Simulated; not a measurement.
# Se8Sr4Ge2, r2SCAN: a self-consistent calculation at fixed positions

Program: an electronic-structure code (development build), plane waves with its own PAW datasets. The cell is strained, with displaced atoms. It was generated, and needn't be a real material.

## Input

Lengths are in Å, energies in eV and positions fractional. Keys for the starting density, mixing and convergence are left out.

```yaml
crystal:
  lattice:
    - [-10.366397, 0.015236, -0.023108]
    - [0.016136, -5.061282, 3.678651]
    - [0.000517, 5.072957, 3.69526]
  atoms:
    - { symbol: Se, position: [0.438013, 0.123005, 0.562906] }
    - { symbol: Se, position: [0.553882, 0.568092, 0.148472] }
    - { symbol: Se, position: [0.059486, 0.16086, 0.580702] }
    - { symbol: Se, position: [0.943966, 0.58386, 0.136946] }
    - { symbol: Sr, position: [0.744852, 0.360108, 0.722245] }
    - { symbol: Sr, position: [0.257287, 0.746248, 0.34763] }
    - { symbol: Se, position: [0.742219, 0.839958, 0.687814] }
    - { symbol: Se, position: [0.251113, 0.709127, 0.844393] }
    - { symbol: Ge, position: [0.73944, 0.774369, 0.302373] }
    - { symbol: Ge, position: [0.263233, 0.304073, 0.761325] }
    - { symbol: Se, position: [0.740835, 0.118392, 0.265901] }
    - { symbol: Se, position: [0.256934, 0.248542, 0.105725] }
    - { symbol: Sr, position: [0.993994, 3.0e-05, 0.993303] }
    - { symbol: Sr, position: [0.50522, 0.97765, 0.984266] }
kpoints:
  mp_grid: { grid: [2, 3, 3], shift: [0.5, 0.0, 0.0] }
magnetization:
  spin_polarized: false
scf:
  occupations: { method: fermi_dirac }
  lower_state_search: "off"
hamiltonian:
  pseudopotentials: { kind: paw }
  xc: r2scan
basis:
  ecutwfc: 500
```

## Result

- Free energy: -66671.5909 eV per cell, -4762.2565 eV per atom (its zero depends on the PAW datasets)
- Energy extrapolated to zero smearing: -66671.5909 eV per cell
- Valence electrons: 196
- k-points at the start of the run: 9
- Spin: not polarised

Electrons near each atom are the smooth valence density's integral over a sphere (radii in Å: Se 1.40, Sr 1.40, Ge 1.40). The spheres may overlap, only waves up to 11 Å⁻¹ are summed, and the values aren't ionic charges.

| Atom | Electrons |
|---|---|
| Se 1 | 15.16 |
| Se 2 | 15.10 |
| Se 3 | 15.05 |
| Se 4 | 15.02 |
| Sr 5 | 8.03 |
| Sr 6 | 8.01 |
| Se 7 | 15.19 |
| Se 8 | 15.13 |
| Ge 9 | 13.23 |
| Ge 10 | 13.18 |
| Se 11 | 15.30 |
| Se 12 | 15.21 |
| Sr 13 | 8.02 |
| Sr 14 | 8.05 |

Long-wave Fourier components of the smooth valence density, as the integral over the cell of the density times exp(-iG·r), in electrons:

| h k l | d, Å | Re | Im |
|---|---|---|---|
| 1 0 0 | 10.366 | -5.07 | -0.46 |
| 0 0 1 | 5.972 | 11.1 | -4.88 |
| 0 1 0 | 5.953 | 15.3 | -3.66 |
| 2 0 0 | 5.183 | -37.3 | -0.27 |
| 1 0 -1 | 5.179 | -24.5 | -13.3 |
| 1 -1 0 | 5.175 | 23.2 | 9.51 |
| 1 0 1 | 5.170 | 27.4 | -9.66 |
| 1 1 0 | 5.151 | -27.6 | 6.69 |
| 0 1 -1 | 5.067 | -35.3 | 2.17 |
| 1 -1 1 | 4.558 | -3.20 | -2.52 |
| 1 1 -1 | 4.547 | 4.19 | 3.66 |
| 2 -1 0 | 3.920 | -2.43 | 7.66 |
| 2 0 -1 | 3.918 | 5.29 | 11.7 |
| 2 0 1 | 3.911 | 2.36 | -7.78 |

This state isn't known to be the ground state.
